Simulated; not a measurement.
# Ag2Bi2S4Se, PBE: a self-consistent calculation at fixed positions

Program: an electronic-structure code (development build), plane waves with its own PAW datasets. The cell is a crystal's, with a point defect. It was generated, and needn't be a real material.

## Input

Lengths are in Å, energies in eV and positions fractional. Keys for the starting density, mixing and convergence are left out.

```yaml
crystal:
  lattice:
    - [2.526553, -5.814729, -3.562962]
    - [0.014981, 2.211044, -3.577541]
    - [5.948746, 4.032849, -0.02467]
  atoms:
    - { symbol: Ag, position: [0.004438, 0.016471, 0.021531] }
    - { symbol: Ag, position: [0.504532, 0.482611, 0.01913] }
    - { symbol: Bi, position: [0.22679, 0.220431, 0.509121] }
    - { symbol: Bi, position: [0.756428, 0.8025, 0.483873] }
    - { symbol: S, position: [0.144968, 0.581306, 0.773543] }
    - { symbol: S, position: [0.639716, 0.085221, 0.797023] }
    - { symbol: S, position: [0.377542, 0.897972, 0.196077] }
    - { symbol: S, position: [0.888852, 0.396628, 0.234258] }
    - { symbol: Se, position: [0.319631, 0.098725, 0.880966] }
kpoints:
  mp_grid: { grid: [3, 5, 3], shift: [0.0, 0.0, 0.5] }
magnetization:
  spin_polarized: false
scf:
  occupations: { method: fermi_dirac }
  lower_state_search: "off"
hamiltonian:
  pseudopotentials: { kind: paw }
  xc: pbe
basis:
  ecutwfc: 420
```

## Result

- Free energy: -49047.5076 eV per cell, -5449.7231 eV per atom (its zero depends on the PAW datasets)
- Energy extrapolated to zero smearing: -49047.4502 eV per cell
- Valence electrons: 108
- k-points at the start of the run: 23
- Spin: not polarised

Electrons near each atom are the smooth valence density's integral over a sphere (radii in Å: Ag 1.40, Bi 1.40, S 1.32, Se 1.40). The spheres may overlap, only waves up to 11 Å⁻¹ are summed, and the values aren't ionic charges.

| Atom | Electrons |
|---|---|
| Ag 1 | 17.95 |
| Ag 2 | 18.09 |
| Bi 3 | 12.75 |
| Bi 4 | 12.57 |
| S 5 | 5.34 |
| S 6 | 5.18 |
| S 7 | 5.41 |
| S 8 | 5.18 |
| Se 9 | 15.68 |

Long-wave Fourier components of the smooth valence density, as its integral over the cell times exp(-iG·r), in electrons:

| h k l | d, Å | Re | Im |
|---|---|---|---|
| 1 0 0 | 7.171 | -3.66 | -13.5 |
| 0 0 1 | 6.758 | 23.9 | 5.01 |
| 1 0 -1 | 5.386 | -18.2 | -4.84 |
| 1 0 1 | 4.554 | 2.72 | -13.4 |
| 0 1 1 | 4.025 | 9.52 | -1.29 |
| 0 1 0 | 4.006 | 15.3 | -11.0 |
| 1 -1 -1 | 3.588 | 3.27 | -9.29 |
| 2 0 0 | 3.586 | 1.69 | 5.77 |
| 1 1 0 | 3.572 | -1.98 | -6.16 |
| 1 1 1 | 3.437 | 28.0 | -15.0 |
| 1 -1 0 | 3.427 | 34.7 | -8.40 |
| 2 0 -1 | 3.411 | 32.7 | 17.0 |
| 0 0 2 | 3.379 | 33.4 | 5.50 |
| 1 0 -2 | 3.274 | -5.58 | 4.17 |

This state isn't known to be the ground state.
